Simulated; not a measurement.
# Ti4Pr4Ge4, r2SCAN +U: a self-consistent calculation at fixed positions

Program: an electronic-structure code (development build), plane waves with its own PAW datasets. The cell is strained, with displaced atoms. It was generated, and needn't be a real material.

## Input

Lengths are in Å, energies in eV and positions fractional. Keys for the starting density, mixing and convergence are left out.

```yaml
crystal:
  lattice:
    - [8.486047, -0.056178, 0.24461]
    - [-0.028089, 4.257875, 0.003889]
    - [0.233856, 0.007435, 7.988169]
  symmetry: { detect: false, time_reversal: true }
  atoms:
    - { symbol: Ti, position: [0.363609, 0.220848, 0.019415] }
    - { symbol: Ti, position: [0.873874, 0.259815, 0.01654] }
    - { symbol: Ti, position: [0.082804, 0.780113, 0.00087] }
    - { symbol: Ti, position: [0.609902, 0.735651, 0.985974] }
    - { symbol: Pr, position: [0.109089, 0.315172, 0.671261] }
    - { symbol: Pr, position: [0.627191, 0.202915, 0.672646] }
    - { symbol: Pr, position: [0.350193, 0.70138, 0.362465] }
    - { symbol: Pr, position: [0.87443, 0.759061, 0.338434] }
    - { symbol: Ge, position: [0.10904, 0.243792, 0.20842] }
    - { symbol: Ge, position: [0.661665, 0.305995, 0.175769] }
    - { symbol: Ge, position: [0.418953, 0.751385, 0.793897] }
    - { symbol: Ge, position: [0.887506, 0.72992, 0.773538] }
kpoints:
  mp_grid: { grid: [2, 4, 3], shift: [0.0, 0.0, 0.0] }
magnetization:
  spin_polarized: false
scf:
  occupations: { method: fermi_dirac }
hamiltonian:
  pseudopotentials: { kind: paw }
  xc: r2scan
  hubbard:
    projectors: all-electron-ortho-atomic
    sites:
      - { species: Pr, l: f, u_eff: 5.77 }
      - { species: Ti, l: d, u_eff: 2.7 }
basis:
  ecutwfc: 500
```

## Result

- Free energy: -55007.6927 eV per cell, -4583.9744 eV per atom (its zero depends on the PAW datasets)
- Energy extrapolated to zero smearing: -55007.4937 eV per cell
- Valence electrons: 156
- k-points at the start of the run: 14
- Spin: not polarised

Electrons near each atom are the smooth valence density's integral over a sphere (radii in Å: Ti 1.40, Pr 1.40, Ge 1.40). The spheres may overlap, only waves up to 11 Å⁻¹ are summed, and the values aren't ionic charges.

| Atom | Electrons |
|---|---|
| Ti 1 | 10.68 |
| Ti 2 | 11.14 |
| Ti 3 | 10.86 |
| Ti 4 | 10.93 |
| Pr 5 | 10.43 |
| Pr 6 | 10.43 |
| Pr 7 | 10.28 |
| Pr 8 | 10.40 |
| Ge 9 | 13.25 |
| Ge 10 | 13.43 |
| Ge 11 | 13.28 |
| Ge 12 | 13.24 |

Eigenvalues of the Hubbard occupation matrices (for one spin):

- Ti 1 3d: 0.12 0.14 0.22 0.35 0.52
- Ti 2 3d: 0.18 0.21 0.22 0.37 0.46
- Ti 3 3d: 0.12 0.17 0.26 0.33 0.49
- Ti 4 3d: 0.16 0.19 0.32 0.34 0.39
- Pr 5 4f: 0.00 0.00 0.01 0.01 0.01 0.01 0.99
- Pr 6 4f: 0.00 0.00 0.01 0.01 0.01 0.01 0.99
- Pr 7 4f: 0.00 0.00 0.00 0.01 0.01 0.01 0.99
- Pr 8 4f: 0.00 0.01 0.01 0.01 0.01 0.01 0.99

Long-wave Fourier components of the smooth valence density, as its integral over the cell times exp(-iG·r), in electrons:

| h k l | d, Å | Re | Im |
|---|---|---|---|
| 1 0 0 | 8.475 | 5.64 | 5.97 |
| 0 0 1 | 7.978 | 35.0 | 1.39 |
| 1 0 1 | 5.985 | -2.85 | -1.70 |
| 1 0 -1 | 5.648 | 1.13 | 10.6 |
| 0 1 0 | 4.258 | -5.77 | 1.22 |
| 2 0 0 | 4.237 | 8.92 | 0.68 |
| 0 0 2 | 3.989 | -15.6 | -6.36 |
| 2 0 1 | 3.836 | -6.03 | 9.41 |
| 1 -1 0 | 3.825 | -0.15 | 1.58 |
| 1 1 0 | 3.784 | -0.60 | -5.34 |
| 0 1 1 | 3.760 | -18.4 | -2.61 |
| 0 1 -1 | 3.752 | 21.8 | -6.87 |
| 1 0 2 | 3.693 | 0.96 | -6.20 |
| 2 0 -1 | 3.655 | 17.7 | -15.8 |

This state isn't known to be the ground state.
